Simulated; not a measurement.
# F6PdCs2, PBE: a self-consistent calculation at fixed positions

Program: an electronic-structure code (development build), plane waves with its own PAW datasets. The cell is strained, with displaced atoms. It was generated, and needn't be a real material.

## Input

Lengths are in Å, energies in eV and positions fractional. Keys for the starting density, mixing and convergence are left out.

```yaml
crystal:
  lattice:
    - [0.059655, 4.523855, 4.568588]
    - [4.761596, -0.031856, 4.660099]
    - [4.628406, 4.482176, 0.101335]
  atoms:
    - { symbol: F, position: [0.793812, 0.201369, 0.216549] }
    - { symbol: F, position: [0.21463, 0.805165, 0.214125] }
    - { symbol: F, position: [0.185599, 0.801279, 0.792309] }
    - { symbol: F, position: [0.784734, 0.200631, 0.799733] }
    - { symbol: F, position: [0.243822, 0.214517, 0.778231] }
    - { symbol: F, position: [0.788509, 0.784904, 0.202321] }
    - { symbol: Pd, position: [0.989856, 0.009627, 0.001135] }
    - { symbol: Cs, position: [0.248395, 0.243605, 0.24052] }
    - { symbol: Cs, position: [0.756812, 0.776343, 0.724073] }
kpoints:
  mp_grid: { grid: [4, 4, 4], shift: [0.5, 0.5, 0.0] }
magnetization:
  spin_polarized: false
scf:
  occupations: { method: fermi_dirac }
  lower_state_search: "off"
hamiltonian:
  pseudopotentials: { kind: paw }
  xc: pbe
basis:
  ecutwfc: 420
```

## Result

- Free energy: -23166.8447 eV per cell, -2574.0939 eV per atom (its zero depends on the PAW datasets)
- Energy extrapolated to zero smearing: -23166.8446 eV per cell
- Valence electrons: 78
- k-points at the start of the run: 32
- Spin: not polarised

Electrons near each atom are the smooth valence density's integral over a sphere (radii in Å: F 0.96, Pd 1.40, Cs 1.40). The spheres may overlap, only waves up to 11 Å⁻¹ are summed, and the values aren't ionic charges.

| Atom | Electrons |
|---|---|
| F 1 | 6.69 |
| F 2 | 6.65 |
| F 3 | 6.66 |
| F 4 | 6.72 |
| F 5 | 6.61 |
| F 6 | 6.64 |
| Pd 7 | 17.97 |
| Cs 8 | 6.69 |
| Cs 9 | 6.69 |

Long-wave Fourier components of the smooth valence density, as its integral over the cell times exp(-iG·r), in electrons:

| h k l | d, Å | Re | Im |
|---|---|---|---|
| 0 1 0 | 5.386 | 27.5 | -1.07 |
| 1 1 1 | 5.337 | 20.6 | -0.26 |
| 1 0 0 | 5.248 | 24.3 | 0.97 |
| 0 0 1 | 5.185 | 23.9 | -0.22 |
| 0 1 1 | 4.662 | 18.1 | -1.09 |
| 1 1 0 | 4.561 | 17.2 | 2.58 |
| 1 0 1 | 4.519 | 17.7 | 0.21 |
| 1 2 1 | 3.330 | 9.82 | -1.69 |
| 1 -1 0 | 3.271 | 11.5 | -0.22 |
| 1 1 2 | 3.219 | 9.44 | 2.15 |
| 2 1 1 | 3.214 | 8.51 | 4.00 |
| 0 1 -1 | 3.206 | 10.3 | -1.21 |
| 1 0 -1 | 3.194 | 9.98 | 1.32 |
| 0 2 1 | 2.842 | 7.99 | -1.21 |

This state isn't known to be the ground state.
